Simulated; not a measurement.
# TaGa3, PBE: a self-consistent calculation at fixed positions

Program: an electronic-structure code (development build), plane waves with its own PAW datasets. The cell is strained, with displaced atoms. It was generated, and needn't be a real material.

## Input

Lengths are in Å, energies in eV and positions fractional. Keys for the starting density, mixing and convergence are left out.

```yaml
crystal:
  lattice:
    - [-0.058716, 3.762856, -0.070167]
    - [3.967308, -0.058716, 0.045883]
    - [1.901183, 1.933295, -4.45068]
  atoms:
    - { symbol: Ta, position: [0.02081, 0.941498, 0.06208] }
    - { symbol: Ga, position: [0.514122, 0.491429, 0.983605] }
    - { symbol: Ga, position: [0.20502, 0.80838, 0.495246] }
    - { symbol: Ga, position: [0.723921, 0.265222, 0.515669] }
kpoints:
  mp_grid: { grid: [5, 5, 4], shift: [0.5, 0.0, 0.5] }
magnetization:
  spin_polarized: false
scf:
  occupations: { method: fermi_dirac }
  lower_state_search: "off"
hamiltonian:
  pseudopotentials: { kind: paw }
  xc: pbe
basis:
  ecutwfc: 420
```

## Result

- Free energy: -21281.4020 eV per cell, -5320.3505 eV per atom (its zero depends on the PAW datasets)
- Energy extrapolated to zero smearing: -21281.3892 eV per cell
- Valence electrons: 52
- k-points at the start of the run: 50
- Spin: not polarised

Electrons near each atom are the smooth valence density's integral over a sphere (radii in Å: Ta 1.40, Ga 1.40). The spheres may overlap, only waves up to 11 Å⁻¹ are summed, and the values aren't ionic charges.

| Atom | Electrons |
|---|---|
| Ta 1 | 11.24 |
| Ga 2 | 12.25 |
| Ga 3 | 12.27 |
| Ga 4 | 12.19 |

Long-wave Fourier components of the smooth valence density, as its integral over the cell times exp(-iG·r), in electrons:

| h k l | d, Å | Re | Im |
|---|---|---|---|
| 0 0 1 | 4.435 | -2.20 | -1.73 |
| 0 1 0 | 3.651 | 0.17 | 1.78 |
| 0 1 1 | 3.590 | -3.24 | -1.35 |
| 1 0 1 | 3.508 | -5.50 | -4.54 |
| 1 0 0 | 3.417 | -1.05 | 0.09 |
| 1 -1 0 | 2.770 | -1.50 | -11.6 |
| 1 1 1 | 2.689 | -2.94 | 0.40 |
| 0 1 -1 | 2.397 | -7.62 | 4.24 |
| 1 -1 1 | 2.396 | 24.8 | 2.24 |
| 1 0 2 | 2.366 | -2.13 | -4.08 |
| 0 1 2 | 2.345 | -3.31 | -3.89 |
| 1 1 2 | 2.310 | 26.7 | -2.15 |
| 1 -1 -1 | 2.305 | 25.3 | 4.82 |
| 1 1 0 | 2.288 | 27.1 | 0.65 |

This state isn't known to be the ground state.
